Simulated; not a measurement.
# VF3K, B3LYP5: a self-consistent calculation at fixed positions

Program: an electronic-structure code (development build), plane waves with its own PAW datasets. The cell is strained, with displaced atoms. It was generated, and needn't be a real material.

## Input

Lengths are in Å, energies in eV and positions fractional. Keys for the starting density, mixing and convergence are left out.

```yaml
crystal:
  lattice:
    - [4.044587, 0.147487, 0.191928]
    - [0.147487, 4.226725, 0.085088]
    - [0.191928, 0.085088, 3.970386]
  atoms:
    - { symbol: V, position: [0.535879, 0.481049, 0.477219], spin: 2.0 }
    - { symbol: F, position: [0.474557, 0.522157, 0.031417] }
    - { symbol: F, position: [0.059014, 0.533545, 0.519717] }
    - { symbol: F, position: [0.530443, 0.034846, 0.527193] }
    - { symbol: K, position: [0.984942, 0.979868, 0.986277] }
kpoints:
  mp_grid: { grid: [3, 3, 3], shift: [0, 0, 0] }
magnetization:
  spin_polarized: true
scf:
  occupations: { method: methfessel_paxton, width: 0.0341 }
hamiltonian:
  pseudopotentials: { kind: paw }
  xc: b3lyp5
basis:
  ecutwfc: 420
```

## Result

The hybrid ran on the mesh above. Its free energy and density were then corrected to a 5×4×5 mesh, by adding the change that a BLYP run showed between the two meshes.

- Free energy: -6892.5952 eV per cell, -1378.5190 eV per atom (its zero depends on the PAW datasets)
- Valence electrons: 43
- k-points at the start of the run: 14
- Spin: collinear
- Total spin moment of the cell: about 3.0 μB

Electrons near each atom are the smooth valence density's integral over a sphere (radii in Å: V 1.40, F 0.96, K 1.40). The spheres may overlap, only waves up to 11 Å⁻¹ are summed, and the values aren't ionic charges. The spin moments are the program's own, from other spheres that don't overlap.

| Atom | Electrons | Spin moment, μB |
|---|---|---|
| V 1 | 12.90 | 2.00 |
| F 2 | 6.83 | 0.05 |
| F 3 | 6.80 | 0.03 |
| F 4 | 6.79 | 0.04 |
| K 5 | 7.86 | 0.01 |

Long-wave Fourier components of the smooth valence density, as its integral over the cell times exp(-iG·r), in electrons:

| h k l | d, Å | Re | Im |
|---|---|---|---|
| 0 1 0 | 4.216 | -9.86 | 0.44 |
| 1 0 0 | 4.024 | -9.81 | 0.74 |
| 0 0 1 | 3.955 | -9.68 | -0.25 |
| 1 1 0 | 3.016 | 9.17 | 5.64 |
| 1 0 1 | 2.962 | 8.05 | 1.09 |
| 0 1 1 | 2.938 | 7.77 | 5.33 |
| 0 1 -1 | 2.833 | 7.51 | -0.52 |
| 1 -1 0 | 2.816 | 6.81 | -0.61 |
| 1 0 -1 | 2.697 | 7.07 | -3.45 |
| 1 1 1 | 2.518 | 9.44 | -5.88 |
| 1 -1 1 | 2.340 | 10.8 | 0.11 |
| 1 1 -1 | 2.294 | 10.2 | 0.05 |
| 1 -1 -1 | 2.251 | 10.6 | 5.64 |
| 0 2 0 | 2.108 | 21.0 | -2.46 |

This state isn't known to be the ground state. A hybrid can settle in a wrong state on a partly filled d or f shell, so these values are doubtful.
